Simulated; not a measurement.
# CsO10Ba2Nb3, BLYP: a self-consistent calculation at fixed positions

Program: an electronic-structure code (development build), plane waves with its own PAW datasets. The cell is disordered. It was generated, and needn't be a real material.

## Input

Lengths are in Å, energies in eV and positions fractional. Keys for the starting density, mixing and convergence are left out.

```yaml
crystal:
  lattice:
    - [6.339103, 0.449909, -0.560826]
    - [1.241624, 6.725251, 0.122187]
    - [0.253949, -0.871551, 6.162308]
  atoms:
    - { symbol: Cs, position: [0.027351, 0.52505, 0.031932] }
    - { symbol: O, position: [0.037943, 0.270927, 0.604488] }
    - { symbol: O, position: [0.502409, 0.711379, 0.12735] }
    - { symbol: O, position: [0.127695, 0.897768, 0.405841] }
    - { symbol: O, position: [0.866355, 0.715801, 0.613274] }
    - { symbol: O, position: [0.951658, 0.282579, 0.339255] }
    - { symbol: O, position: [0.127174, 0.660522, 0.526135] }
    - { symbol: Ba, position: [0.816957, 0.082015, 0.816483] }
    - { symbol: Ba, position: [0.372939, 0.863909, 0.760421] }
    - { symbol: Nb, position: [0.318813, 0.109924, 0.269328] }
    - { symbol: Nb, position: [0.593877, 0.382668, 0.221155] }
    - { symbol: O, position: [0.716695, 0.501955, 0.695196] }
    - { symbol: O, position: [0.108044, 0.909612, 0.095885] }
    - { symbol: O, position: [0.697885, 0.659312, 0.403315] }
    - { symbol: O, position: [0.414743, 0.225867, 0.944054] }
    - { symbol: Nb, position: [0.395864, 0.390514, 0.634034] }
kpoints:
  mp_grid: { grid: [3, 3, 3], shift: [0.5, 0.5, 0.0] }
magnetization:
  spin_polarized: false
scf:
  occupations: { method: fermi_dirac, width: 0.0486 }
  lower_state_search: "off"
hamiltonian:
  pseudopotentials: { kind: paw }
  xc: blyp
basis:
  ecutwfc: 420
```

## Result

- Free energy: -36998.5788 eV per cell, -2312.4112 eV per atom (its zero depends on the PAW datasets)
- Energy extrapolated to zero smearing: -36998.5252 eV per cell
- Valence electrons: 128
- k-points at the start of the run: 14
- Spin: not polarised

Electrons near each atom are the smooth valence density's integral over a sphere (radii in Å: Cs 1.40, O 0.95, Ba 1.40, Nb 1.40). The spheres may overlap, only waves up to 11 Å⁻¹ are summed, and the values aren't ionic charges.

| Atom | Electrons |
|---|---|
| Cs 1 | 6.77 |
| O 2 | 5.42 |
| O 3 | 5.45 |
| O 4 | 5.38 |
| O 5 | 5.40 |
| O 6 | 5.46 |
| O 7 | 5.43 |
| Ba 8 | 7.46 |
| Ba 9 | 7.47 |
| Nb 10 | 10.98 |
| Nb 11 | 11.09 |
| O 12 | 5.43 |
| O 13 | 5.49 |
| O 14 | 5.38 |
| O 15 | 5.63 |
| Nb 16 | 11.12 |

Long-wave Fourier components of the smooth valence density, as its integral over the cell times exp(-iG·r), in electrons:

| h k l | d, Å | Re | Im |
|---|---|---|---|
| 0 1 0 | 6.592 | -9.46 | -7.93 |
| 0 0 1 | 6.187 | -11.1 | -3.62 |
| 1 0 0 | 6.178 | -4.34 | -9.09 |
| 1 1 0 | 5.181 | 4.85 | -8.55 |
| 0 1 -1 | 4.759 | 12.0 | 0.80 |
| 1 0 -1 | 4.437 | -3.92 | -2.79 |
| 1 0 1 | 4.308 | -13.7 | 2.13 |
| 0 1 1 | 4.298 | 5.80 | -6.92 |
| 1 1 -1 | 4.195 | 15.0 | 5.41 |
| 1 -1 0 | 4.043 | 10.3 | -23.3 |
| 1 1 1 | 3.782 | -10.5 | -1.10 |
| 1 -1 1 | 3.453 | -18.8 | -0.70 |
| 1 -1 -1 | 3.319 | 4.86 | 2.84 |
| 0 2 0 | 3.296 | -9.22 | 4.60 |

This state isn't known to be the ground state.
